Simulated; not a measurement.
# S2Ti, PBE: a self-consistent calculation at fixed positions

Program: an electronic-structure code (development build), plane waves with its own PAW datasets. The cell is strained, with displaced atoms. It was generated, and needn't be a real material.

## Input

Lengths are in Å, energies in eV and positions fractional. Keys for the starting density, mixing and convergence are left out.

```yaml
crystal:
  lattice:
    - [3.463615, -0.010076, 0.078957]
    - [-1.740533, 3.062079, -0.022929]
    - [0.131788, 0.031896, 5.906814]
  atoms:
    - { symbol: S, position: [0.337442, 0.689136, 0.259775] }
    - { symbol: S, position: [0.660623, 0.334196, 0.768815] }
    - { symbol: Ti, position: [0.023368, 0.018824, 0.987556] }
kpoints:
  mp_grid: { grid: [6, 6, 3], shift: [0.0, 0.5, 0.5] }
magnetization:
  spin_polarized: false
scf:
  occupations: { method: fermi_dirac }
  lower_state_search: "off"
hamiltonian:
  pseudopotentials: { kind: paw }
  xc: pbe
basis:
  ecutwfc: 420
```

## Result

- Free energy: -4307.4001 eV per cell, -1435.8000 eV per atom (its zero depends on the PAW datasets)
- Energy extrapolated to zero smearing: -4307.3933 eV per cell
- Valence electrons: 24
- k-points at the start of the run: 54
- Spin: not polarised

Electrons near each atom are the smooth valence density's integral over a sphere (radii in Å: S 1.32, Ti 1.40). The spheres may overlap, only waves up to 11 Å⁻¹ are summed, and the values aren't ionic charges.

| Atom | Electrons |
|---|---|
| S 1 | 5.20 |
| S 2 | 5.41 |
| Ti 3 | 10.94 |

Long-wave Fourier components of the smooth valence density, as its integral over the cell times exp(-iG·r), in electrons:

| h k l | d, Å | Re | Im |
|---|---|---|---|
| 0 0 1 | 5.902 | 10.4 | 0.72 |
| 0 1 0 | 3.057 | 4.88 | -0.71 |
| 1 -1 0 | 3.020 | 4.43 | -0.46 |
| 1 0 0 | 3.004 | 4.33 | -1.08 |
| 0 0 2 | 2.951 | 2.07 | 2.03 |
| 1 0 1 | 2.727 | 2.83 | -0.17 |
| 0 1 1 | 2.727 | 10.4 | -0.92 |
| 1 -1 1 | 2.726 | 10.2 | 0.26 |
| 0 1 -1 | 2.702 | 2.54 | -1.36 |
| 1 -1 -1 | 2.652 | 2.91 | -1.31 |
| 1 0 -1 | 2.630 | 9.49 | -1.08 |
| 1 0 2 | 2.154 | 6.19 | -0.16 |
| 1 -1 2 | 2.147 | 6.58 | 0.59 |
| 0 1 2 | 2.135 | 6.37 | -0.04 |

This state isn't known to be the ground state.
